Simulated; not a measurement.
# Pr4Ti4S8, r2SCAN: a self-consistent calculation at fixed positions

Program: an electronic-structure code (development build), plane waves with its own PAW datasets. The cell is a known structure type with other elements put in, at an estimated volume. It was generated, and needn't be a real material.

## Input

Lengths are in Å, energies in eV and positions fractional. Keys for the starting density, mixing and convergence are left out.

```yaml
crystal:
  lattice:
    - [6.52493399, 0.0, 0.0]
    - [0.0, 7.1893483, 0.0]
    - [-1.03211578, 0.0, 6.75592122]
  atoms:
    - { symbol: Pr, position: [0.80755, 0.05263, 0.19761] }
    - { symbol: Pr, position: [0.19245, 0.55263, 0.30239] }
    - { symbol: Pr, position: [0.19245, 0.94737, 0.80239] }
    - { symbol: Pr, position: [0.80755, 0.44737, 0.69761] }
    - { symbol: Ti, position: [0.4135, 0.1558, 0.4372] }
    - { symbol: Ti, position: [0.5865, 0.6558, 0.0628] }
    - { symbol: Ti, position: [0.5865, 0.8442, 0.5628] }
    - { symbol: Ti, position: [0.4135, 0.3442, 0.9372] }
    - { symbol: S, position: [0.4116, 0.6161, 0.7196] }
    - { symbol: S, position: [0.5884, 0.1161, 0.7804] }
    - { symbol: S, position: [0.5884, 0.3839, 0.2804] }
    - { symbol: S, position: [0.4116, 0.8839, 0.2196] }
    - { symbol: S, position: [0.0832, 0.2279, 0.5008] }
    - { symbol: S, position: [0.9168, 0.7279, 0.9992] }
    - { symbol: S, position: [0.9168, 0.7721, 0.4992] }
    - { symbol: S, position: [0.0832, 0.2721, 0.0008] }
kpoints:
  mp_grid: { grid: [3, 3, 3], shift: [0.0, 0.5, 0.5] }
magnetization:
  spin_polarized: false
scf:
  occupations: { method: gaussian, width: 0.12 }
  lower_state_search: standard
hamiltonian:
  pseudopotentials: { kind: paw }
  xc: r2scan
basis:
  ecutwfc: 500
```

## Result

- Free energy: -45081.3258 eV per cell, -2817.5829 eV per atom (its zero depends on the PAW datasets)
- Energy extrapolated to zero smearing: -45081.1359 eV per cell
- Valence electrons: 148
- k-points at the start of the run: 10
- Spin: not polarised

Electrons near each atom are the smooth valence density's integral over a sphere (radii in Å: Pr 1.40, Ti 1.40, S 1.32). The spheres may overlap, only waves up to 11 Å⁻¹ are summed, and the values aren't ionic charges.

| Atom | Electrons |
|---|---|
| Pr 1 | 10.46 |
| Pr 2 | 10.46 |
| Pr 3 | 10.46 |
| Pr 4 | 10.46 |
| Ti 5 | 11.19 |
| Ti 6 | 11.19 |
| Ti 7 | 11.19 |
| Ti 8 | 11.19 |
| S 9 | 5.60 |
| S 10 | 5.60 |
| S 11 | 5.60 |
| S 12 | 5.60 |
| S 13 | 5.54 |
| S 14 | 5.54 |
| S 15 | 5.54 |
| S 16 | 5.54 |

Long-wave Fourier components of the smooth valence density, as its integral over the cell times exp(-iG·r), in electrons:

| h k l | d, Å | Re | Im |
|---|---|---|---|
| 1 0 0 | 6.450 | -20.9 | 0.00 |
| 0 1 1 | 4.923 | -8.95 | 0.00 |
| 0 1 -1 | 4.923 | -8.95 | 0.00 |
| 1 1 0 | 4.801 | -8.15 | 0.00 |
| 1 -1 0 | 4.801 | 8.15 | 0.00 |
| 1 1 -1 | 4.139 | -1.37 | 0.00 |
| 1 -1 -1 | 4.139 | -1.37 | 0.00 |
| 1 1 1 | 3.721 | 30.1 | 0.00 |
| 1 -1 1 | 3.721 | 30.1 | 0.00 |
| 0 2 0 | 3.595 | -2.02 | 0.00 |
| 0 0 2 | 3.378 | 3.14 | 0.00 |
| 2 0 0 | 3.225 | 7.16 | 0.00 |
| 1 0 -2 | 3.197 | -28.6 | 0.00 |
| 0 2 1 | 3.173 | -13.4 | 0.00 |

This state isn't known to be the ground state.
